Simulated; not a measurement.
# Ag, a composed functional: a self-consistent calculation at fixed positions

Program: an electronic-structure code (development build), plane waves with its own PAW datasets. The cell is a known structure type with other elements put in, at an estimated volume. It was generated, and needn't be a real material.

## Input

Lengths are in Å, energies in eV and positions fractional. Keys for the starting density, mixing and convergence are left out.

```yaml
crystal:
  lattice:
    - [2.725371, 0.0, 0.0]
    - [0.90885, 2.569367, 0.0]
    - [0.90885, 0.642553, 2.487724]
  atoms:
    - { symbol: Ag, position: [0.0, 0.0, 0.0] }
kpoints:
  mp_grid: { grid: [5, 5, 5], shift: [0, 0, 0] }
magnetization:
  spin_polarized: false
scf:
  occupations: { method: gaussian, width: 0.0482 }
hamiltonian:
  pseudopotentials: { kind: paw }
  xc:
    exchange: pbe
    correlation: pbe
    exx: { coeff: 0.342, omega: 0.243 }
basis:
  ecutwfc: 420
```

## Result

The hybrid ran on the mesh above. Its free energy and density were then corrected to a 7×7×7 mesh, by adding the change that a PBE run showed between the two meshes.

- Free energy: -7594.8742 eV per cell, -7594.8742 eV per atom (its zero depends on the PAW datasets)
- Valence electrons: 19
- k-points at the start of the run: 19
- Spin: not polarised

Electrons near each atom are the smooth valence density's integral over a sphere (radii in Å: Ag 1.40). The spheres may overlap, only waves up to 11 Å⁻¹ are summed, and the values aren't ionic charges.

| Atom | Electrons |
|---|---|
| Ag 1 | 18.17 |

Long-wave Fourier components of the smooth valence density, as its integral over the cell times exp(-iG·r), in electrons:

| h k l | d, Å | Re | Im |
|---|---|---|---|
| 0 1 0 | 2.488 | 10.8 | 0.00 |
| 1 0 0 | 2.488 | 10.8 | 0.00 |
| 0 0 1 | 2.488 | 10.8 | 0.00 |
| 1 1 1 | 2.031 | 8.57 | 0.00 |
| 0 1 1 | 2.031 | 8.58 | 0.00 |
| 1 0 1 | 2.031 | 8.58 | 0.00 |
| 1 1 0 | 2.031 | 8.58 | 0.00 |
| 1 -1 0 | 1.573 | 5.62 | 0.00 |
| 0 1 -1 | 1.573 | 5.62 | 0.00 |
| 1 0 -1 | 1.573 | 5.62 | 0.00 |
| 1 2 1 | 1.330 | 3.73 | 0.00 |
| 2 1 1 | 1.330 | 3.73 | 0.00 |
| 1 1 2 | 1.330 | 3.73 | 0.00 |
| 1 1 -1 | 1.330 | 3.72 | 0.00 |

This state isn't known to be the ground state.
